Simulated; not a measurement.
# Se2PrRb, a composed functional: a self-consistent calculation at fixed positions

Program: an electronic-structure code (development build), plane waves with its own PAW datasets. The cell is a known structure type with other elements put in, then strained and with its atoms displaced. It was generated, and needn't be a real material.

## Input

Lengths are in Å, energies in eV and positions fractional. Keys for the starting density, mixing and convergence are left out.

```yaml
crystal:
  lattice:
    - [4.161709, 0.000583, -0.009166]
    - [-2.080349, 3.594657, 0.016277]
    - [-0.017809, -2.37089, 7.925354]
  atoms:
    - { symbol: Se, position: [0.228901, 0.46154, 0.699023] }
    - { symbol: Se, position: [0.779345, 0.546299, 0.30908] }
    - { symbol: Pr, position: [0.513568, 0.995413, 0.49743] }
    - { symbol: Rb, position: [0.996033, 0.006105, 0.002576] }
kpoints:
  mp_grid: { grid: [5, 5, 3], shift: [0.5, 0.5, 0.0] }
magnetization:
  spin_polarized: false
scf:
  occupations: { method: fermi_dirac }
  lower_state_search: "off"
hamiltonian:
  pseudopotentials: { kind: paw }
  xc: { exchange: { rpw86: 0.27, b88: 0.73 }, correlation: lyp }
basis:
  ecutwfc: 420
```

## Result

- Free energy: -21227.6493 eV per cell, -5306.9123 eV per atom (its zero depends on the PAW datasets)
- Energy extrapolated to zero smearing: -21227.4207 eV per cell
- Valence electrons: 54
- k-points at the start of the run: 38
- Spin: not polarised

Electrons near each atom are the smooth valence density's integral over a sphere (radii in Å: Se 1.40, Pr 1.40, Rb 1.40). The spheres may overlap, only waves up to 11 Å⁻¹ are summed, and the values aren't ionic charges.

| Atom | Electrons |
|---|---|
| Se 1 | 15.19 |
| Se 2 | 15.23 |
| Pr 3 | 10.50 |
| Rb 4 | 7.47 |

Long-wave Fourier components of the smooth valence density, as its integral over the cell times exp(-iG·r), in electrons:

| h k l | d, Å | Re | Im |
|---|---|---|---|
| 0 0 1 | 7.933 | -13.7 | -0.03 |
| 0 0 2 | 3.966 | -6.50 | 1.08 |
| 1 -1 0 | 3.564 | 0.81 | 1.11 |
| 1 0 0 | 3.561 | 2.02 | 0.62 |
| 0 1 -1 | 3.551 | 0.09 | -0.20 |
| 1 0 -1 | 3.448 | -11.9 | -0.47 |
| 0 1 0 | 3.447 | -11.4 | 0.57 |
| 1 -1 1 | 3.440 | -11.6 | 0.19 |
| 1 -1 -1 | 3.091 | 30.3 | 0.08 |
| 1 0 1 | 3.081 | 29.7 | -1.37 |
| 0 1 -2 | 3.068 | 30.4 | 0.49 |
| 0 1 1 | 2.878 | 10.9 | -1.07 |
| 1 0 -2 | 2.873 | 9.49 | 1.13 |
| 1 -1 2 | 2.862 | 10.4 | -0.05 |

This state isn't known to be the ground state.
